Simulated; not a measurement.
# CaMgC2O6, PBE: a self-consistent calculation at fixed positions

Program: an electronic-structure code (development build), plane waves with its own PAW datasets. The cell is strained, with displaced atoms. It was generated, and needn't be a real material.

## Input

Lengths are in Å, energies in eV and positions fractional. Keys for the starting density, mixing and convergence are left out.

```yaml
crystal:
  lattice:
    - [4.821688, -0.006065, -0.132874]
    - [-2.416096, 4.250983, -0.046425]
    - [-2.56042, 1.274027, 5.598242]
  atoms:
    - { symbol: Ca, position: [0.992099, 0.007785, 0.985182] }
    - { symbol: Mg, position: [0.467866, 0.484165, 0.498175] }
    - { symbol: C, position: [0.238871, 0.761901, 0.732863] }
    - { symbol: C, position: [0.76188, 0.236836, 0.270555] }
    - { symbol: O, position: [0.486112, 0.706719, 0.741279] }
    - { symbol: O, position: [0.296605, 0.042122, 0.744594] }
    - { symbol: O, position: [0.96727, 0.526013, 0.732373] }
    - { symbol: O, position: [0.493515, 0.275809, 0.266517] }
    - { symbol: O, position: [0.716865, 0.96598, 0.262325] }
    - { symbol: O, position: [0.030598, 0.478452, 0.277477] }
kpoints:
  mp_grid: { grid: [5, 4, 3], shift: [0.0, 0.5, 0.0] }
magnetization:
  spin_polarized: false
scf:
  occupations: { method: fermi_dirac }
  lower_state_search: "off"
hamiltonian:
  pseudopotentials: { kind: paw }
  xc: pbe
basis:
  ecutwfc: 420
```

## Result

- Free energy: -7653.3919 eV per cell, -765.3392 eV per atom (its zero depends on the PAW datasets)
- Energy extrapolated to zero smearing: -7653.3919 eV per cell
- Valence electrons: 64
- k-points at the start of the run: 30
- Spin: not polarised

Electrons near each atom are the smooth valence density's integral over a sphere (radii in Å: Ca 1.40, Mg 1.40, C 1.06, O 0.95). The spheres may overlap, only waves up to 11 Å⁻¹ are summed, and the values aren't ionic charges.

| Atom | Electrons |
|---|---|
| Ca 1 | 8.43 |
| Mg 2 | 9.38 |
| C 3 | 6.02 |
| C 4 | 5.95 |
| O 5 | 5.95 |
| O 6 | 5.99 |
| O 7 | 6.04 |
| O 8 | 5.86 |
| O 9 | 6.01 |
| O 10 | 6.06 |

Long-wave Fourier components of the smooth valence density, as the integral over the cell of the density times exp(-iG·r), in electrons:

| h k l | d, Å | Re | Im |
|---|---|---|---|
| 0 0 1 | 5.557 | -4.54 | 0.71 |
| 0 1 0 | 4.165 | -2.97 | -1.39 |
| 1 -1 -1 | 4.091 | -3.55 | -0.49 |
| 1 0 0 | 3.987 | -3.32 | -1.74 |
| 1 0 -1 | 3.851 | 0.80 | 1.41 |
| 1 -1 0 | 3.717 | 1.80 | 1.26 |
| 0 1 1 | 3.704 | 1.45 | 0.80 |
| 0 1 -1 | 3.055 | 25.7 | 0.65 |
| 1 -1 -2 | 2.989 | 23.4 | 0.72 |
| 1 0 1 | 2.850 | 22.2 | 1.74 |
| 0 0 2 | 2.779 | -16.8 | 2.53 |
| 1 0 -2 | 2.705 | 1.87 | -1.55 |
| 1 -1 1 | 2.584 | 3.01 | -0.05 |
| 0 1 2 | 2.557 | 1.70 | -0.21 |

This state isn't known to be the ground state.
